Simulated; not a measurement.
# CeHg2Ni2, a composed functional: a self-consistent calculation at fixed positions

Program: an electronic-structure code (development build), plane waves with its own PAW datasets. The cell is a known structure type with other elements put in, at an estimated volume. It was generated, and needn't be a real material.

## Input

Lengths are in Å, energies in eV and positions fractional. Keys for the starting density, mixing and convergence are left out.

```yaml
crystal:
  lattice:
    - [0.0, 4.485631, 0.0]
    - [4.485631, 0.0, 0.0]
    - [2.242815, 2.242815, -5.126724]
  atoms:
    - { symbol: Ce, position: [0.0, 0.0, 0.0] }
    - { symbol: Hg, position: [0.371, 0.371, 0.258] }
    - { symbol: Hg, position: [0.629, 0.629, 0.742] }
    - { symbol: Ni, position: [0.75, 0.25, 0.5] }
    - { symbol: Ni, position: [0.25, 0.75, 0.5] }
kpoints:
  mp_grid: { grid: [5, 5, 4], shift: [0.5, 0.5, 0.5] }
magnetization:
  spin_polarized: false
scf:
  occupations: { method: fermi_dirac }
  lower_state_search: standard
hamiltonian:
  pseudopotentials: { kind: paw }
  xc: { exchange: r2scan, correlation: pbe }
basis:
  ecutwfc: 500
```

## Result

- Free energy: -45930.0358 eV per cell, -9186.0072 eV per atom (its zero depends on the PAW datasets)
- Energy extrapolated to zero smearing: -45929.8755 eV per cell
- Valence electrons: 88
- k-points at the start of the run: 30
- Spin: not polarised

Electrons near each atom are the smooth valence density's integral over a sphere (radii in Å: Ce 1.40, Hg 1.40, Ni 1.38). The spheres may overlap, only waves up to 11 Å⁻¹ are summed, and the values aren't ionic charges.

| Atom | Electrons |
|---|---|
| Ce 1 | 9.10 |
| Hg 2 | 18.88 |
| Hg 3 | 18.88 |
| Ni 4 | 17.57 |
| Ni 5 | 17.57 |

Long-wave Fourier components of the smooth valence density, as its integral over the cell times exp(-iG·r), in electrons:

| h k l | d, Å | Re | Im |
|---|---|---|---|
| 0 0 1 | 5.127 | -26.0 | 0.00 |
| 0 1 0 | 4.110 | -14.4 | 0.00 |
| 0 1 1 | 4.110 | -14.4 | 0.00 |
| 1 0 0 | 4.110 | -14.4 | 0.00 |
| 1 0 1 | 4.110 | -14.4 | 0.00 |
| 1 1 1 | 3.172 | 3.02 | 0.00 |
| 1 -1 0 | 3.172 | 3.02 | 0.00 |
| 0 1 2 | 2.719 | 21.0 | 0.00 |
| 0 1 -1 | 2.719 | 21.0 | 0.00 |
| 1 0 2 | 2.719 | 21.0 | 0.00 |
| 1 0 -1 | 2.719 | 21.0 | 0.00 |
| 1 1 0 | 2.697 | 28.4 | 0.00 |
| 1 1 2 | 2.697 | 28.4 | 0.00 |
| 1 -1 1 | 2.697 | 28.4 | 0.00 |

This state isn't known to be the ground state.
